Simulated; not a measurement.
# Ni2Sb2Sr, PBE +U with spin-orbit coupling: a self-consistent calculation at fixed positions

Program: an electronic-structure code (development build), plane waves with its own PAW datasets. The cell is a known structure type with other elements put in, at an estimated volume. It was generated, and needn't be a real material.

## Input

Lengths are in Å, energies in eV and positions fractional. Keys for the starting density, mixing and convergence are left out.

```yaml
crystal:
  lattice:
    - [4.561123, 0.0, 0.0]
    - [-2.280562, 3.950049, 0.0]
    - [0.0, 0.0, 7.598638]
  atoms:
    - { symbol: Ni, position: [0.3333, 0.6667, 0.6286], spin: 2, spin_axis: [0.0, 0.0, 1.0] }
    - { symbol: Ni, position: [0.6667, 0.3333, 0.3714], spin: 2, spin_axis: [0.0, 0.0, 1.0] }
    - { symbol: Sb, position: [0.3333, 0.6667, 0.2571] }
    - { symbol: Sb, position: [0.6667, 0.3333, 0.7429] }
    - { symbol: Sr, position: [0.0, 0.0, 0.0] }
kpoints:
  mp_grid: { grid: [5, 5, 3], shift: [0.0, 0.0, 0.5] }
magnetization:
  noncollinear: true
  spin_orbit: true
scf:
  occupations: { method: cold, width: 0.0234 }
hamiltonian:
  pseudopotentials: { kind: paw_fr }
  xc: pbe
  hubbard:
    projectors: all-electron-ortho-atomic
    sites: [{ species: Ni, l: d, u_eff: 4.1 }]
basis:
  ecutwfc: 420
```

## Result

- Free energy: -28196.4522 eV per cell, -5639.2904 eV per atom (its zero depends on the PAW datasets)
- Energy extrapolated to zero smearing: -28196.4521 eV per cell
- Valence electrons: 76
- k-points at the start of the run: 24
- Spin: spinor wavefunctions
- Total spin moment of the cell: about (0.0, 0.0, -0.4) μB

Electrons near each atom are the smooth valence density's integral over a sphere (radii in Å: Ni 1.38, Sb 1.40, Sr 1.40). The spheres may overlap, only waves up to 11 Å⁻¹ are summed, and the values aren't ionic charges. The spin moments are the program's own, under a smooth weight round each atom that overlaps its neighbours', so an atom can show some of a neighbour's spin and they needn't add up to the total.

| Atom | Electrons | Spin moment (x, y, z), μB |
|---|---|---|
| Ni 1 | 17.14 | 0.00, 0.00, -0.13 |
| Ni 2 | 17.14 | 0.00, 0.00, -0.13 |
| Sb 3 | 13.13 | 0.01, 0.00, -0.01 |
| Sb 4 | 13.13 | 0.01, 0.00, -0.01 |
| Sr 5 | 8.09 | 0.00, 0.00, -0.01 |

Eigenvalues of the Hubbard occupation matrices (spin and orbital together):

- Ni 1 3d: 0.07 0.94 0.96 0.96 0.96 0.98 0.98 0.98 0.98 0.98
- Ni 2 3d: 0.07 0.94 0.96 0.96 0.96 0.98 0.98 0.98 0.98 0.98

Long-wave Fourier components of the smooth valence density, as the integral over the cell of the density times exp(-iG·r), in electrons:

| h k l | d, Å | Re | Im |
|---|---|---|---|
| 0 0 1 | 7.599 | -16.4 | 0.00 |
| 1 -1 0 | 3.950 | -19.9 | 0.00 |
| 1 0 0 | 3.950 | -19.9 | 0.00 |
| 0 1 0 | 3.950 | -19.9 | 0.00 |
| 0 0 2 | 3.799 | -16.5 | 0.00 |
| 1 -1 1 | 3.505 | 14.9 | 0.00 |
| 1 -1 -1 | 3.505 | 16.7 | 0.00 |
| 1 0 1 | 3.505 | 16.7 | 0.00 |
| 1 0 -1 | 3.505 | 14.9 | 0.00 |
| 0 1 1 | 3.505 | 14.9 | 0.00 |
| 0 1 -1 | 3.505 | 16.7 | 0.00 |
| 1 -1 2 | 2.738 | 34.1 | 0.00 |
| 1 -1 -2 | 2.738 | -8.27 | 0.00 |
| 0 1 2 | 2.738 | 34.1 | 0.00 |

This state isn't known to be the ground state.
